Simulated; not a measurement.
# O2S2La2Cu2, r2SCAN: a self-consistent calculation at fixed positions

Program: an electronic-structure code (development build), plane waves with its own PAW datasets. The cell matches entry 1532334 of the Crystallography Open Database, at 1.043 times its volume per atom.

## Input

Lengths are in Å, energies in eV and positions fractional. Keys for the starting density, mixing and convergence are left out.

```yaml
crystal:
  lattice:
    - [4.05263746, 0.0, 0.0]
    - [0.0, 4.05263746, 0.0]
    - [0.0, 0.0, 8.63761174]
  atoms:
    - { symbol: O, position: [0.25, 0.75, 0.0] }
    - { symbol: O, position: [0.75, 0.25, 0.0] }
    - { symbol: S, position: [0.25, 0.25, 0.661] }
    - { symbol: S, position: [0.75, 0.75, 0.339] }
    - { symbol: La, position: [0.25, 0.25, 0.1478] }
    - { symbol: La, position: [0.75, 0.75, 0.8522] }
    - { symbol: Cu, position: [0.25, 0.75, 0.5] }
    - { symbol: Cu, position: [0.75, 0.25, 0.5] }
kpoints:
  mp_grid: { grid: [5, 5, 2], shift: [0.0, 0.0, 0.5] }
magnetization:
  spin_polarized: false
scf:
  occupations: { method: fermi_dirac }
hamiltonian:
  pseudopotentials: { kind: paw }
  xc: r2scan
basis:
  ecutwfc: 500
```

## Result

- Free energy: -28753.4465 eV per cell, -3594.1808 eV per atom (its zero depends on the PAW datasets)
- Energy extrapolated to zero smearing: -28753.4465 eV per cell
- Valence electrons: 84
- k-points at the start of the run: 6
- Spin: not polarised

Electrons near each atom are the smooth valence density's integral over a sphere (radii in Å: O 0.95, S 1.32, La 1.40, Cu 1.40). The spheres may overlap, only waves up to 11 Å⁻¹ are summed, and the values aren't ionic charges.

| Atom | Electrons |
|---|---|
| O 1 | 5.74 |
| O 2 | 5.74 |
| S 3 | 5.40 |
| S 4 | 5.40 |
| La 5 | 8.24 |
| La 6 | 8.24 |
| Cu 7 | 18.46 |
| Cu 8 | 18.46 |

Long-wave Fourier components of the smooth valence density, as its integral over the cell times exp(-iG·r), in electrons:

| h k l | d, Å | Re | Im |
|---|---|---|---|
| 0 0 1 | 8.638 | -19.3 | 0.00 |
| 0 0 2 | 4.319 | 36.7 | 0.00 |
| 0 1 1 | 3.669 | -2.56 | 0.00 |
| 0 1 -1 | 3.669 | 2.56 | 0.00 |
| 1 0 1 | 3.669 | -2.56 | 0.00 |
| 1 0 -1 | 3.669 | 2.56 | 0.00 |
| 0 1 2 | 2.955 | -12.1 | 0.00 |
| 0 1 -2 | 2.955 | 12.1 | 0.00 |
| 1 0 2 | 2.955 | -12.1 | 0.00 |
| 1 0 -2 | 2.955 | 12.1 | 0.00 |
| 0 0 3 | 2.879 | -21.9 | 0.00 |
| 1 1 0 | 2.866 | 25.2 | 0.00 |
| 1 -1 0 | 2.866 | -25.2 | 0.00 |
| 1 1 1 | 2.720 | -21.0 | 0.00 |

This state isn't known to be the ground state.
